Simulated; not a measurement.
# Ce2H2Ge2Co2, r2SCAN: a self-consistent calculation at fixed positions

Program: an electronic-structure code (development build), plane waves with its own PAW datasets. The cell is disordered. It was generated, and needn't be a real material.

## Input

Lengths are in Å, energies in eV and positions fractional. Keys for the starting density, mixing and convergence are left out.

```yaml
crystal:
  lattice:
    - [5.390848, 0.338573, 0.074838]
    - [1.1003, 5.967548, 0.073364]
    - [0.858269, 0.157458, 4.258829]
  atoms:
    - { symbol: Ce, position: [0.220985, 0.464195, 0.055526] }
    - { symbol: Ce, position: [0.910341, 0.050462, 0.033596] }
    - { symbol: H, position: [0.393702, 0.991681, 0.961276] }
    - { symbol: H, position: [0.227112, 0.831961, 0.303751] }
    - { symbol: Ge, position: [0.598262, 0.390153, 0.4733] }
    - { symbol: Ge, position: [0.921825, 0.711137, 0.602187] }
    - { symbol: Co, position: [0.41925, 0.001376, 0.521709] }
    - { symbol: Co, position: [0.600319, 0.71517, 0.113211] }
kpoints:
  mp_grid: { grid: [4, 3, 4], shift: [0.5, 0.0, 0.0] }
magnetization:
  spin_polarized: false
scf:
  occupations: { method: cold, width: 0.2147 }
  lower_state_search: standard
hamiltonian:
  pseudopotentials: { kind: paw }
  xc: r2scan
basis:
  ecutwfc: 500
```

## Result

- Free energy: -32078.8851 eV per cell, -4009.8606 eV per atom (its zero depends on the PAW datasets)
- Energy extrapolated to zero smearing: -32078.8789 eV per cell
- Valence electrons: 88
- k-points at the start of the run: 24
- Spin: not polarised

Electrons near each atom are the smooth valence density's integral over a sphere (radii in Å: Ce 1.40, H 0.66, Ge 1.40, Co 1.39). The spheres may overlap, only waves up to 11 Å⁻¹ are summed, and the values aren't ionic charges.

| Atom | Electrons |
|---|---|
| Ce 1 | 9.36 |
| Ce 2 | 9.37 |
| H 3 | 0.61 |
| H 4 | 0.61 |
| Ge 5 | 13.04 |
| Ge 6 | 13.05 |
| Co 7 | 16.35 |
| Co 8 | 16.68 |

Long-wave Fourier components of the smooth valence density, as its integral over the cell times exp(-iG·r), in electrons:

| h k l | d, Å | Re | Im |
|---|---|---|---|
| 0 1 0 | 5.884 | 0.60 | 15.3 |
| 1 0 0 | 5.135 | -16.8 | 9.18 |
| 1 1 0 | 4.406 | -10.6 | -3.21 |
| 0 0 1 | 4.245 | -9.69 | -7.09 |
| 1 0 1 | 3.648 | 12.3 | 11.1 |
| 0 1 1 | 3.498 | -3.71 | 9.80 |
| 1 -1 0 | 3.490 | 6.44 | -8.91 |
| 1 1 1 | 3.409 | -4.35 | -9.39 |
| 0 1 -1 | 3.389 | -6.15 | 1.53 |
| 1 0 -1 | 2.992 | 5.58 | -9.66 |
| 0 2 0 | 2.942 | 2.35 | -0.69 |
| 1 -1 1 | 2.863 | 27.7 | 28.4 |
| 1 2 0 | 2.853 | -4.37 | -26.2 |
| 1 1 -1 | 2.796 | 13.5 | -0.35 |

This state isn't known to be the ground state.
